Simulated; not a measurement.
# Rh3In3Tm3, a composed functional: a self-consistent calculation at fixed positions

Program: an electronic-structure code (development build), plane waves with its own PAW datasets. The cell is disordered. It was generated, and needn't be a real material.

## Input

Lengths are in Å, energies in eV and positions fractional. Keys for the starting density, mixing and convergence are left out.

```yaml
crystal:
  lattice:
    - [6.688513, 0.340879, 0.404071]
    - [0.725931, 5.748778, 0.496228]
    - [1.909022, -0.318245, 5.518331]
  atoms:
    - { symbol: Rh, position: [0.418233, 0.985886, 0.518713] }
    - { symbol: In, position: [0.64917, 0.874809, 0.044163] }
    - { symbol: In, position: [0.064463, 0.718581, 0.773247] }
    - { symbol: In, position: [0.843234, 0.144656, 0.458754] }
    - { symbol: Tm, position: [0.944074, 0.225031, 0.89457] }
    - { symbol: Tm, position: [0.408047, 0.295081, 0.90361] }
    - { symbol: Tm, position: [0.458806, 0.500149, 0.367606] }
    - { symbol: Rh, position: [0.743358, 0.664962, 0.594523] }
    - { symbol: Rh, position: [0.11518, 0.777539, 0.196376] }
kpoints:
  mp_grid: { grid: [3, 3, 4], shift: [0.5, 0.0, 0.5] }
magnetization:
  spin_polarized: false
scf:
  occupations: { method: fermi_dirac }
  lower_state_search: "off"
hamiltonian:
  pseudopotentials: { kind: paw }
  xc:
    exchange: { pbe: { weight: 1.0, kappa: 1.168, mu: 0.1413 } }
    correlation: lyp
basis:
  ecutwfc: 420
```

## Result

- Free energy: -74020.5817 eV per cell, -8224.5091 eV per atom (its zero depends on the PAW datasets)
- Energy extrapolated to zero smearing: -74019.9734 eV per cell
- Valence electrons: 159
- k-points at the start of the run: 18
- Spin: not polarised

Electrons near each atom are the smooth valence density's integral over a sphere (radii in Å: Rh 1.40, In 1.40, Tm 1.40). The spheres may overlap, only waves up to 11 Å⁻¹ are summed, and the values aren't ionic charges.

| Atom | Electrons |
|---|---|
| Rh 1 | 16.12 |
| In 2 | 11.66 |
| In 3 | 11.71 |
| In 4 | 11.58 |
| Tm 5 | 20.97 |
| Tm 6 | 20.95 |
| Tm 7 | 21.00 |
| Rh 8 | 16.07 |
| Rh 9 | 16.06 |

Long-wave Fourier components of the smooth valence density, as its integral over the cell times exp(-iG·r), in electrons:

| h k l | d, Å | Re | Im |
|---|---|---|---|
| 1 0 0 | 6.120 | -10.4 | 2.14 |
| 0 1 0 | 5.721 | -0.59 | -0.71 |
| 0 0 1 | 5.410 | -1.71 | 9.95 |
| 1 0 1 | 5.113 | 10.8 | 4.71 |
| 1 1 0 | 4.578 | 12.1 | 11.7 |
| 1 1 1 | 4.106 | 3.72 | -8.90 |
| 0 1 -1 | 3.933 | -13.2 | -22.4 |
| 0 1 1 | 3.929 | 21.6 | -16.8 |
| 1 -1 0 | 3.869 | 13.5 | -1.62 |
| 1 -1 1 | 3.574 | 4.92 | 6.05 |
| 1 0 -1 | 3.461 | 25.5 | -19.2 |
| 2 0 1 | 3.232 | -3.52 | -12.0 |
| 1 1 -1 | 3.095 | -9.60 | 35.9 |
| 2 0 0 | 3.060 | 28.6 | 24.5 |

This state isn't known to be the ground state.
